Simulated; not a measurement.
# CeSb, ωPBEh: a self-consistent calculation at fixed positions

Program: an electronic-structure code (development build), plane waves with its own PAW datasets. The cell matches entry 9008615 of the Crystallography Open Database, at 0.985 times its volume per atom.

## Input

Lengths are in Å, energies in eV and positions fractional. Keys for the starting density, mixing and convergence are left out.

```yaml
crystal:
  lattice:
    - [0.0, 3.18356416, 3.18356416]
    - [3.18356416, 0.0, 3.18356416]
    - [3.18356416, 3.18356416, 0.0]
  atoms:
    - { symbol: Ce, position: [0.0, 0.0, 0.0], spin: 1.0 }
    - { symbol: Sb, position: [0.5, 0.5, 0.5] }
kpoints:
  mp_grid: { grid: [5, 5, 5], shift: [0, 0, 0] }
magnetization:
  spin_polarized: true
scf:
  occupations: { method: fermi_dirac }
hamiltonian:
  pseudopotentials: { kind: paw }
  xc: wpbeh
basis:
  ecutwfc: 420
```

## Result

- Free energy: -13062.4560 eV per cell, -6531.2280 eV per atom (its zero depends on the PAW datasets)
- Energy extrapolated to zero smearing: -13062.4509 eV per cell
- Valence electrons: 27
- k-points at the start of the run: 10
- Spin: collinear
- Total spin moment of the cell: about 1.0 μB

Electrons near each atom are the smooth valence density's integral over a sphere (radii in Å: Ce 1.40, Sb 1.40). The spheres may overlap, only waves up to 11 Å⁻¹ are summed, and the values aren't ionic charges. The spin moments are the program's own, from other spheres that don't overlap.

| Atom | Electrons | Spin moment, μB |
|---|---|---|
| Ce 1 | 9.25 | 1.00 |
| Sb 2 | 13.33 | -0.02 |

Long-wave Fourier components of the smooth valence density, as its integral over the cell times exp(-iG·r), in electrons:

| h k l | d, Å | Re | Im |
|---|---|---|---|
| 0 0 1 | 3.676 | -4.36 | 0.00 |
| 0 1 0 | 3.676 | -4.36 | 0.00 |
| 1 0 0 | 3.676 | -4.36 | 0.00 |
| 1 1 1 | 3.676 | -4.36 | 0.00 |
| 0 1 1 | 3.184 | 14.3 | 0.00 |
| 1 0 1 | 3.184 | 14.3 | 0.00 |
| 1 1 0 | 3.184 | 14.3 | 0.00 |
| 0 1 -1 | 2.251 | 9.07 | 0.00 |
| 1 0 -1 | 2.251 | 9.07 | 0.00 |
| 1 1 2 | 2.251 | 9.07 | 0.00 |
| 1 2 1 | 2.251 | 9.07 | 0.00 |
| 1 -1 0 | 2.251 | 9.07 | 0.00 |
| 2 1 1 | 2.251 | 9.07 | 0.00 |
| 0 1 2 | 1.920 | -4.18 | 0.00 |

This state isn't known to be the ground state. A hybrid can settle in a wrong state on a partly filled d or f shell, so these values are doubtful.
